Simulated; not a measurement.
# LaS, r2SCAN: a self-consistent calculation at fixed positions

Program: an electronic-structure code (development build), plane waves with its own PAW datasets. The cell is a known structure type with other elements put in, at an estimated volume. It was generated, and needn't be a real material.

## Input

Lengths are in Å, energies in eV and positions fractional. Keys for the starting density, mixing and convergence are left out.

```yaml
crystal:
  lattice:
    - [0.0, 2.978023, 2.978023]
    - [2.978023, 0.0, 2.978023]
    - [2.978023, 2.978023, 0.0]
  atoms:
    - { symbol: La, position: [0.0, 0.0, 0.0] }
    - { symbol: S, position: [0.5, 0.5, 0.5] }
kpoints:
  mp_grid: { grid: [5, 5, 5], shift: [0.0, 0.0, 0.0] }
magnetization:
  spin_polarized: false
scf:
  occupations: { method: fermi_dirac }
  lower_state_search: "off"
hamiltonian:
  pseudopotentials: { kind: paw }
  xc: r2scan
basis:
  ecutwfc: 500
```

## Result

- Free energy: -7175.3817 eV per cell, -3587.6908 eV per atom (its zero depends on the PAW datasets)
- Energy extrapolated to zero smearing: -7175.3634 eV per cell
- Valence electrons: 17
- k-points at the start of the run: 10
- Spin: not polarised

Electrons near each atom are the smooth valence density's integral over a sphere (radii in Å: La 1.40, S 1.32). The spheres may overlap, only waves up to 11 Å⁻¹ are summed, and the values aren't ionic charges.

| Atom | Electrons |
|---|---|
| La 1 | 8.19 |
| S 2 | 5.44 |

Long-wave Fourier components of the smooth valence density, as its integral over the cell times exp(-iG·r), in electrons:

| h k l | d, Å | Re | Im |
|---|---|---|---|
| 0 0 1 | 3.439 | 1.62 | 0.00 |
| 0 1 0 | 3.439 | 1.62 | 0.00 |
| 1 0 0 | 3.439 | 1.62 | 0.00 |
| 1 1 1 | 3.439 | 1.62 | 0.00 |
| 0 1 1 | 2.978 | 6.57 | 0.00 |
| 1 0 1 | 2.978 | 6.57 | 0.00 |
| 1 1 0 | 2.978 | 6.57 | 0.00 |
| 0 1 -1 | 2.106 | 2.69 | 0.00 |
| 1 0 -1 | 2.106 | 2.69 | 0.00 |
| 1 1 2 | 2.106 | 2.69 | 0.00 |
| 1 2 1 | 2.106 | 2.69 | 0.00 |
| 1 -1 0 | 2.106 | 2.69 | 0.00 |
| 2 1 1 | 2.106 | 2.69 | 0.00 |
| 0 1 2 | 1.796 | 0.50 | 0.00 |

This state isn't known to be the ground state.
